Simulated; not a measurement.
# Tl3Y3Mg3, a composed functional: a self-consistent calculation at fixed positions

Program: an electronic-structure code (development build), plane waves with its own PAW datasets. The cell is disordered. It was generated, and needn't be a real material.

## Input

Lengths are in Å, energies in eV and positions fractional. Keys for the starting density, mixing and convergence are left out.

```yaml
crystal:
  lattice:
    - [5.83367, 1.071307, -0.594405]
    - [-0.655343, 6.379538, 0.686534]
    - [-0.735347, 0.803422, 6.734928]
  atoms:
    - { symbol: Tl, position: [0.261225, 0.618722, 0.45668] }
    - { symbol: Tl, position: [0.763342, 0.509074, 0.300459] }
    - { symbol: "Y", position: [0.61893, 0.152503, 0.64131] }
    - { symbol: "Y", position: [0.550256, 0.99233, 0.189846] }
    - { symbol: "Y", position: [0.001122, 0.249427, 0.041818] }
    - { symbol: Tl, position: [0.823025, 0.68335, 0.655241] }
    - { symbol: Mg, position: [0.421512, 0.449466, 0.888727] }
    - { symbol: Mg, position: [0.108033, 0.055968, 0.553677] }
    - { symbol: Mg, position: [0.024776, 0.763918, 0.038285] }
kpoints:
  mp_grid: { grid: [3, 3, 3], shift: [0.0, 0.0, 0.5] }
magnetization:
  spin_polarized: false
scf:
  occupations: { method: fermi_dirac }
  lower_state_search: "off"
hamiltonian:
  pseudopotentials: { kind: paw }
  xc: { exchange: { pbe: 0.38, rpbe: 0.62 }, correlation: vwn5 }
basis:
  ecutwfc: 420
```

## Result

- Free energy: -52154.2854 eV per cell, -5794.9206 eV per atom (its zero depends on the PAW datasets)
- Energy extrapolated to zero smearing: -52154.1537 eV per cell
- Valence electrons: 102
- k-points at the start of the run: 14
- Spin: not polarised

Electrons near each atom are the smooth valence density's integral over a sphere (radii in Å: Tl 1.40, Y 1.40, Mg 1.40). The spheres may overlap, only waves up to 11 Å⁻¹ are summed, and the values aren't ionic charges.

| Atom | Electrons |
|---|---|
| Tl 1 | 11.40 |
| Tl 2 | 11.48 |
| Y 3 | 8.92 |
| Y 4 | 8.85 |
| Y 5 | 8.91 |
| Tl 6 | 11.46 |
| Mg 7 | 8.93 |
| Mg 8 | 8.87 |
| Mg 9 | 8.97 |

Long-wave Fourier components of the smooth valence density, as the integral over the cell of the density times exp(-iG·r), in electrons:

| h k l | d, Å | Re | Im |
|---|---|---|---|
| 0 0 1 | 6.495 | -6.91 | -1.45 |
| 0 1 0 | 6.231 | -8.82 | 5.36 |
| 1 0 0 | 5.822 | 6.89 | 7.12 |
| 0 1 1 | 5.190 | 2.63 | -5.09 |
| 1 0 -1 | 4.857 | 1.25 | 0.74 |
| 1 1 0 | 4.522 | 1.76 | 6.44 |
| 1 -1 0 | 4.029 | 1.63 | -10.1 |
| 0 1 -1 | 4.023 | -3.69 | -6.62 |
| 1 -1 -1 | 4.011 | 0.23 | -10.8 |
| 1 0 1 | 3.952 | 3.58 | -1.41 |
| 1 1 1 | 3.750 | -13.1 | 8.38 |
| 1 1 -1 | 3.673 | 9.82 | 2.02 |
| 0 0 2 | 3.248 | 10.8 | -11.6 |
| 0 1 2 | 3.229 | 3.03 | -21.6 |

This state isn't known to be the ground state.
